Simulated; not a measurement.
# Dy2Pd10, r2SCAN: a self-consistent calculation at fixed positions

Program: an electronic-structure code (development build), plane waves with its own PAW datasets. The cell is a known structure type with other elements put in, at an estimated volume. It was generated, and needn't be a real material.

## Input

Lengths are in Å, energies in eV and positions fractional. Keys for the starting density, mixing and convergence are left out.

```yaml
crystal:
  lattice:
    - [0.0, 4.515973, 0.0]
    - [7.731222, 0.0, 0.0]
    - [3.865611, 2.257987, -6.357747]
  atoms:
    - { symbol: Dy, position: [0.0326, 0.7826, 0.4348] }
    - { symbol: Dy, position: [0.9674, 0.2174, 0.5652] }
    - { symbol: Pd, position: [0.2897, 0.0397, 0.9206] }
    - { symbol: Pd, position: [0.7103, 0.9603, 0.0794] }
    - { symbol: Pd, position: [0.8076, 0.711, 0.8848] }
    - { symbol: Pd, position: [0.8076, 0.4042, 0.8848] }
    - { symbol: Pd, position: [0.1924, 0.5958, 0.1152] }
    - { symbol: Pd, position: [0.1924, 0.289, 0.1152] }
    - { symbol: Pd, position: [0.3774, 0.4028, 0.7452] }
    - { symbol: Pd, position: [0.3774, 0.852, 0.7452] }
    - { symbol: Pd, position: [0.6226, 0.148, 0.2548] }
    - { symbol: Pd, position: [0.6226, 0.5972, 0.2548] }
kpoints:
  mp_grid: { grid: [4, 3, 3], shift: [0.0, 0.0, 0.5] }
magnetization:
  spin_polarized: false
scf:
  occupations: { method: fermi_dirac, width: 0.1302 }
  lower_state_search: standard
hamiltonian:
  pseudopotentials: { kind: paw }
  xc: r2scan
basis:
  ecutwfc: 500
```

## Result

- Free energy: -91083.5203 eV per cell, -7590.2934 eV per atom (its zero depends on the PAW datasets)
- Energy extrapolated to zero smearing: -91082.8198 eV per cell
- Valence electrons: 220
- k-points at the start of the run: 14
- Spin: not polarised

Electrons near each atom are the smooth valence density's integral over a sphere (radii in Å: Dy 1.40, Pd 1.40). The spheres may overlap, only waves up to 11 Å⁻¹ are summed, and the values aren't ionic charges.

| Atom | Electrons |
|---|---|
| Dy 1 | 17.68 |
| Dy 2 | 17.68 |
| Pd 3 | 17.63 |
| Pd 4 | 17.63 |
| Pd 5 | 17.67 |
| Pd 6 | 17.67 |
| Pd 7 | 17.67 |
| Pd 8 | 17.67 |
| Pd 9 | 17.55 |
| Pd 10 | 17.55 |
| Pd 11 | 17.55 |
| Pd 12 | 17.55 |

Long-wave Fourier components of the smooth valence density, as its integral over the cell times exp(-iG·r), in electrons:

| h k l | d, Å | Re | Im |
|---|---|---|---|
| 0 1 0 | 6.606 | -3.21 | 0.00 |
| 0 1 1 | 6.606 | -3.21 | 0.00 |
| 0 0 1 | 6.358 | 42.9 | 0.00 |
| 1 0 0 | 4.256 | 1.95 | 0.00 |
| 1 0 1 | 4.256 | -1.95 | 0.00 |
| 0 2 1 | 3.866 | -14.6 | 0.00 |
| 0 1 2 | 3.717 | -4.77 | 0.00 |
| 0 1 -1 | 3.717 | -4.77 | 0.00 |
| 1 1 0 | 3.324 | -12.4 | 0.00 |
| 1 1 2 | 3.324 | 12.4 | 0.00 |
| 1 -1 1 | 3.324 | 12.4 | 0.00 |
| 1 -1 -1 | 3.324 | -12.4 | 0.00 |
| 0 2 0 | 3.303 | -14.2 | 0.00 |
| 0 2 2 | 3.303 | -14.2 | 0.00 |

This state isn't known to be the ground state.
